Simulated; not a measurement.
# Sn2Eu2Ni2, PBE: a self-consistent calculation at fixed positions

Program: an electronic-structure code (development build), plane waves with its own PAW datasets. The cell is a known structure type with other elements put in, at an estimated volume. It was generated, and needn't be a real material.

## Input

Lengths are in Å, energies in eV and positions fractional. Keys for the starting density, mixing and convergence are left out.

```yaml
crystal:
  lattice:
    - [3.32455603, 3.32455603, 6.64911206]
    - [6.64911206, 3.32455603, 3.32455603]
    - [3.32455603, 6.64911206, 3.32455603]
  atoms:
    - { symbol: Sn, position: [0.25, 0.25, 0.25] }
    - { symbol: Sn, position: [0.75, 0.75, 0.75] }
    - { symbol: Eu, position: [0.125, 0.125, 0.125] }
    - { symbol: Eu, position: [0.625, 0.625, 0.625] }
    - { symbol: Ni, position: [0.0, 0.0, 0.0] }
    - { symbol: Ni, position: [0.5, 0.5, 0.5] }
kpoints:
  mp_grid: { grid: [5, 5, 5], shift: [0.5, 0.5, 0.5] }
magnetization:
  spin_polarized: true
scf:
  occupations: { method: methfessel_paxton, width: 0.0182 }
hamiltonian:
  pseudopotentials: { kind: paw }
  xc: pbe
basis:
  ecutwfc: 420
```

## Result

- Free energy: -41257.9603 eV per cell, -6876.3267 eV per atom (its zero depends on the PAW datasets)
- Energy extrapolated to zero smearing: -41257.9604 eV per cell
- Valence electrons: 98
- k-points at the start of the run: 63 (the crystal's symmetry wasn't imposed)
- Spin: collinear
- Total spin moment of the cell: about 0.0 μB

Electrons near each atom are the smooth valence density's integral over a sphere (radii in Å: Sn 1.40, Eu 1.40, Ni 1.38). The spheres may overlap, only waves up to 11 Å⁻¹ are summed, and the values aren't ionic charges. The spin moments are the program's own, from other spheres that don't overlap.

| Atom | Electrons | Spin moment, μB |
|---|---|---|
| Sn 1 | 12.30 | 0.03 |
| Sn 2 | 12.30 | -0.03 |
| Eu 3 | 15.00 | -6.57 |
| Eu 4 | 15.00 | 6.57 |
| Ni 5 | 17.28 | -0.26 |
| Ni 6 | 17.28 | 0.26 |

Long-wave Fourier components of the smooth valence density, as the integral over the cell of the density times exp(-iG·r), in electrons:

| h k l | d, Å | Re | Im |
|---|---|---|---|
| 2 2 2 | 3.839 | 10.6 | 23.2 |
| 1 0 1 | 3.839 | 10.5 | -23.2 |
| 1 1 0 | 3.839 | 10.5 | -23.2 |
| 0 1 1 | 3.839 | 10.5 | -23.2 |
| 1 1 2 | 3.325 | 25.0 | -0.01 |
| 1 2 1 | 3.325 | 25.0 | -0.01 |
| 2 1 1 | 3.325 | 25.0 | -0.01 |
| 2 3 3 | 2.351 | 51.4 | 0.00 |
| 3 2 3 | 2.351 | 51.4 | 0.00 |
| 0 1 -1 | 2.351 | 51.4 | 0.00 |
| 1 0 -1 | 2.351 | 51.4 | 0.00 |
| 3 3 2 | 2.351 | 51.4 | 0.00 |
| 1 -1 0 | 2.351 | 51.4 | 0.00 |
| 1 2 3 | 2.005 | 10.6 | 11.9 |

This state isn't known to be the ground state.
